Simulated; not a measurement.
# PdTh, a composed functional: a self-consistent calculation at fixed positions

Program: an electronic-structure code (development build), plane waves with its own PAW datasets. The cell is a known structure type with other elements put in, then strained and with its atoms displaced. It was generated, and needn't be a real material.

## Input

Lengths are in Å, energies in eV and positions fractional. Keys for the starting density, mixing and convergence are left out.

```yaml
crystal:
  lattice:
    - [3.673689, 0.077944, 0.064859]
    - [0.077944, 3.664918, -0.010732]
    - [0.064859, -0.010732, 3.784678]
  atoms:
    - { symbol: Pd, position: [0.493811, 0.411543, 0.556155] }
    - { symbol: Th, position: [0.037674, 0.011192, 0.023838] }
kpoints:
  mp_grid: { grid: [5, 5, 5], shift: [0.0, 0.5, 0.5] }
magnetization:
  spin_polarized: false
scf:
  occupations: { method: fermi_dirac }
  lower_state_search: "off"
hamiltonian:
  pseudopotentials: { kind: paw }
  xc: { exchange: { slater: 0.59, b88: 0.41 }, correlation: vwn5 }
basis:
  ecutwfc: 420
```

## Result

- Free energy: -20013.1228 eV per cell, -10006.5614 eV per atom (its zero depends on the PAW datasets)
- Energy extrapolated to zero smearing: -20013.0797 eV per cell
- Valence electrons: 30
- k-points at the start of the run: 63
- Spin: not polarised

Electrons near each atom are the smooth valence density's integral over a sphere (radii in Å: Pd 1.40, Th 1.40). The spheres may overlap, only waves up to 11 Å⁻¹ are summed, and the values aren't ionic charges.

| Atom | Electrons |
|---|---|
| Pd 1 | 17.35 |
| Th 2 | 8.55 |

Long-wave Fourier components of the smooth valence density, as the integral over the cell of the density times exp(-iG·r), in electrons:

| h k l | d, Å | Re | Im |
|---|---|---|---|
| 0 0 1 | 3.783 | -7.22 | 3.89 |
| 1 0 0 | 3.670 | -8.16 | -1.81 |
| 0 1 0 | 3.662 | -6.02 | -7.50 |
| 1 0 1 | 2.681 | 12.8 | -4.37 |
| 1 1 0 | 2.649 | 11.3 | 5.00 |
| 0 1 -1 | 2.640 | 9.17 | 8.43 |
| 0 1 1 | 2.622 | 12.8 | 1.48 |
| 1 0 -1 | 2.589 | 12.1 | 3.67 |
| 1 -1 0 | 2.539 | 11.2 | -5.35 |
| 1 1 1 | 2.191 | -6.60 | -2.73 |
| 1 1 -1 | 2.150 | -3.20 | -6.83 |
| 1 -1 1 | 2.137 | -3.76 | 5.69 |
| 1 -1 -1 | 2.080 | -6.31 | 1.24 |
| 0 0 2 | 1.891 | 5.80 | -4.58 |

This state isn't known to be the ground state.
